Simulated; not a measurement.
# Nb4Ir4Ge4, revPBE: a self-consistent calculation at fixed positions

Program: an electronic-structure code (development build), plane waves with its own PAW datasets. The cell is a slab in vacuum. It was generated, and needn't be a real material.

## Input

Lengths are in Å, energies in eV and positions fractional. Keys for the starting density, mixing and convergence are left out.

```yaml
crystal:
  lattice:
    - [6.589483, 0.0, 0.0]
    - [-0.281532, -7.981003, 0.0]
    - [0.0, 0.0, 15.210834]
  atoms:
    - { symbol: Nb, position: [0.990665, 0.6828, 0.194526], spin: 1.0 }
    - { symbol: Nb, position: [0.538555, 0.175937, 0.066075], spin: 1.0 }
    - { symbol: Nb, position: [0.49296, 0.826359, 0.191198], spin: 1.0 }
    - { symbol: Nb, position: [0.044392, 0.321625, 0.066155], spin: 1.0 }
    - { symbol: Ir, position: [0.331995, 0.448653, 0.190794], spin: 1.0 }
    - { symbol: Ir, position: [0.161267, 0.932134, 0.051109], spin: 1.0 }
    - { symbol: Ir, position: [0.842392, 0.085184, 0.183817], spin: 1.0 }
    - { symbol: Ir, position: [0.647495, 0.574853, 0.058568], spin: 1.0 }
    - { symbol: Ge, position: [0.762026, 0.367928, 0.201494], spin: 0.0 }
    - { symbol: Ge, position: [0.753972, 0.878369, 0.071067], spin: 0.0 }
    - { symbol: Ge, position: [0.233412, 0.126406, 0.182515], spin: 0.0 }
    - { symbol: Ge, position: [0.265549, 0.64935, 0.052917], spin: 0.0 }
kpoints:
  mp_grid: { grid: [3, 3, 1], shift: [0.5, 0.5, 0.0] }
magnetization:
  spin_polarized: true
scf:
  occupations: { method: fermi_dirac }
hamiltonian:
  pseudopotentials: { kind: paw }
  xc: revpbe
basis:
  ecutwfc: 420
```

## Result

- Free energy: -83193.2367 eV per cell, -6932.7697 eV per atom (its zero depends on the PAW datasets)
- Energy extrapolated to zero smearing: -83192.9511 eV per cell
- Valence electrons: 176
- k-points at the start of the run: 5
- Spin: collinear
- Total spin moment of the cell: about 0.6 μB

Electrons near each atom are the smooth valence density's integral over a sphere (radii in Å: Nb 1.40, Ir 1.40, Ge 1.40). The spheres may overlap, only waves up to 11 Å⁻¹ are summed, and the values aren't ionic charges. The spin moments are the program's own, from other spheres that don't overlap.

| Atom | Electrons | Spin moment, μB |
|---|---|---|
| Nb 1 | 10.93 | 1.05 |
| Nb 2 | 11.02 | -0.74 |
| Nb 3 | 11.04 | 0.76 |
| Nb 4 | 11.02 | -0.64 |
| Ir 5 | 15.71 | -0.07 |
| Ir 6 | 15.80 | 0.07 |
| Ir 7 | 15.99 | -0.11 |
| Ir 8 | 15.70 | 0.04 |
| Ge 9 | 12.97 | -0.01 |
| Ge 10 | 13.20 | 0.00 |
| Ge 11 | 13.07 | -0.01 |
| Ge 12 | 13.05 | 0.00 |

Long-wave Fourier components of the smooth valence density, as the integral over the cell of the density times exp(-iG·r), in electrons:

| h k l | d, Å | Re | Im |
|---|---|---|---|
| 0 0 1 | 15.211 | 111 | -112 |
| 0 1 0 | 7.981 | 1.73 | 1.33 |
| 0 0 2 | 7.605 | -0.65 | -110 |
| 0 1 1 | 7.067 | -3.43 | 7.61 |
| 0 1 -1 | 7.067 | 10.0 | 7.66 |
| 1 0 0 | 6.585 | 0.98 | -1.41 |
| 1 0 1 | 6.043 | 0.86 | -4.50 |
| 1 0 -1 | 6.043 | -2.13 | -0.95 |
| 0 1 2 | 5.506 | 2.42 | 13.9 |
| 0 1 -2 | 5.506 | 4.54 | 21.7 |
| 1 -1 0 | 5.170 | 8.18 | 6.48 |
| 0 0 3 | 5.070 | -35.0 | -34.2 |
| 1 1 0 | 4.994 | 14.3 | -2.58 |
| 1 0 2 | 4.978 | -2.58 | -4.63 |

This state isn't known to be the ground state.
